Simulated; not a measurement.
# Ba2I2F2, a composed functional: a self-consistent calculation at fixed positions

Program: an electronic-structure code (development build), plane waves with its own PAW datasets. The cell is a known structure type with other elements put in, at an estimated volume, with no exact symmetry. It was generated, and needn't be a real material.

## Input

Lengths are in Å, energies in eV and positions fractional. Keys for the starting density, mixing and convergence are left out.

```yaml
crystal:
  lattice:
    - [4.59228651, 0.0404776, -0.03812577]
    - [0.0404776, 4.5962998, -0.02497992]
    - [-0.06522473, -0.04273551, 8.07358363]
  atoms:
    - { symbol: Ba, position: [0.228622, 0.263904, 0.173932] }
    - { symbol: Ba, position: [0.713708, 0.715262, 0.832227] }
    - { symbol: I, position: [0.265705, 0.257028, 0.663412] }
    - { symbol: I, position: [0.7774, 0.788675, 0.344073] }
    - { symbol: F, position: [0.728436, 0.247078, 9.0e-05] }
    - { symbol: F, position: [0.253764, 0.779756, 0.016123] }
kpoints:
  mp_grid: { grid: [4, 4, 3], shift: [0.0, 0.0, 0.5] }
magnetization:
  spin_polarized: false
scf:
  occupations: { method: fermi_dirac, width: 0.0212 }
  lower_state_search: "off"
hamiltonian:
  pseudopotentials: { kind: paw }
  xc: { exchange: { rpw86: 0.34, rpbe: 0.66 }, correlation: lda }
basis:
  ecutwfc: 420
```

## Result

- Free energy: -28927.9674 eV per cell, -4821.3279 eV per atom (its zero depends on the PAW datasets)
- Energy extrapolated to zero smearing: -28927.9674 eV per cell
- Valence electrons: 68
- k-points at the start of the run: 26
- Spin: not polarised

Electrons near each atom are the smooth valence density's integral over a sphere (radii in Å: Ba 1.40, I 1.40, F 0.96). The spheres may overlap, only waves up to 11 Å⁻¹ are summed, and the values aren't ionic charges.

| Atom | Electrons |
|---|---|
| Ba 1 | 7.37 |
| Ba 2 | 7.37 |
| I 3 | 15.25 |
| I 4 | 15.24 |
| F 5 | 6.74 |
| F 6 | 6.74 |

Long-wave Fourier components of the smooth valence density, as the integral over the cell of the density times exp(-iG·r), in electrons:

| h k l | d, Å | Re | Im |
|---|---|---|---|
| 0 0 1 | 8.072 | 4.64 | -0.47 |
| 0 1 0 | 4.596 | 2.15 | -0.61 |
| 1 0 0 | 4.591 | -0.60 | -0.29 |
| 0 0 2 | 4.036 | -4.01 | -0.54 |
| 1 0 -1 | 4.019 | -13.2 | 4.18 |
| 0 1 -1 | 4.012 | -13.3 | 3.37 |
| 0 1 1 | 3.976 | 11.6 | -3.99 |
| 1 0 1 | 3.963 | 9.52 | -4.78 |
| 1 1 0 | 3.277 | -17.0 | 3.76 |
| 1 -1 0 | 3.220 | 17.8 | -0.54 |
| 1 1 -1 | 3.057 | 15.1 | -3.14 |
| 1 0 -2 | 3.056 | 24.6 | -0.25 |
| 0 1 -2 | 3.049 | 24.2 | -1.04 |
| 0 1 2 | 3.017 | -22.0 | 3.13 |

This state isn't known to be the ground state.
